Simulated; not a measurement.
# Pb2Ti2O6, PBE +U: a self-consistent calculation at fixed positions

Program: an electronic-structure code (development build), plane waves with its own PAW datasets. The cell matches entry 2107523 of the Crystallography Open Database, at 1.035 times its volume per atom.

## Input

Lengths are in Å, energies in eV and positions fractional. Keys for the starting density, mixing and convergence are left out.

```yaml
crystal:
  lattice:
    - [3.95666346, 3.95666346, 0.0]
    - [0.0, 3.95666346, 4.17170722]
    - [3.95666346, 0.0, 4.17170722]
  atoms:
    - { symbol: Pb, position: [0.0, 0.0, 0.0] }
    - { symbol: Pb, position: [0.5, 0.5, 0.5] }
    - { symbol: Ti, position: [0.23265, 0.26735, 0.26735] }
    - { symbol: Ti, position: [0.73265, 0.76735, 0.76735] }
    - { symbol: O, position: [0.449, 0.051, 0.051] }
    - { symbol: O, position: [0.949, 0.551, 0.551] }
    - { symbol: O, position: [0.4475, 0.5525, 0.0525] }
    - { symbol: O, position: [0.9475, 0.0525, 0.5525] }
    - { symbol: O, position: [0.4475, 0.0525, 0.5525] }
    - { symbol: O, position: [0.9475, 0.5525, 0.0525] }
kpoints:
  mp_grid: { grid: [4, 4, 4], shift: [0.0, 0.0, 0.0] }
magnetization:
  spin_polarized: true
scf:
  occupations: { method: fermi_dirac }
hamiltonian:
  pseudopotentials: { kind: paw }
  xc: pbe
  hubbard:
    projectors: all-electron-ortho-atomic
    sites: [{ species: Ti, l: d, u: 2.16, j: 0.8 }]
basis:
  ecutwfc: 420
```

## Result

- Free energy: -32222.5574 eV per cell, -3222.2557 eV per atom (its zero depends on the PAW datasets)
- Energy extrapolated to zero smearing: -32222.5574 eV per cell
- Valence electrons: 88
- k-points at the start of the run: 13
- Spin: collinear, with every site's spin moment under 0.01 μB

Electrons near each atom are the smooth valence density's integral over a sphere (radii in Å: Pb 1.40, Ti 1.40, O 0.95). The spheres may overlap, only waves up to 11 Å⁻¹ are summed, and the values aren't ionic charges.

| Atom | Electrons |
|---|---|
| Pb 1 | 11.80 |
| Pb 2 | 11.80 |
| Ti 3 | 11.78 |
| Ti 4 | 11.78 |
| O 5 | 5.67 |
| O 6 | 5.67 |
| O 7 | 5.69 |
| O 8 | 5.69 |
| O 9 | 5.69 |
| O 10 | 5.69 |

Long-wave Fourier components of the smooth valence density, as its integral over the cell times exp(-iG·r), in electrons:

| h k l | d, Å | Re | Im |
|---|---|---|---|
| 0 1 1 | 4.172 | -5.98 | 10.3 |
| 1 0 1 | 3.957 | -8.64 | 0.00 |
| 1 1 0 | 3.957 | -8.64 | 0.00 |
| 1 2 1 | 2.871 | 20.7 | 2.26 |
| 1 -1 0 | 2.871 | 20.7 | -2.26 |
| 1 0 -1 | 2.871 | 20.7 | -2.26 |
| 1 1 2 | 2.871 | 20.7 | 2.26 |
| 2 1 1 | 2.798 | 18.7 | 0.00 |
| 0 1 -1 | 2.798 | 18.7 | 0.00 |
| 0 2 0 | 2.324 | 17.2 | -10.9 |
| 2 0 0 | 2.324 | 17.2 | 10.9 |
| 0 0 2 | 2.324 | 17.2 | -10.9 |
| 2 2 2 | 2.324 | 17.2 | -10.9 |
| 0 2 2 | 2.086 | 23.3 | -22.9 |

This state isn't known to be the ground state.
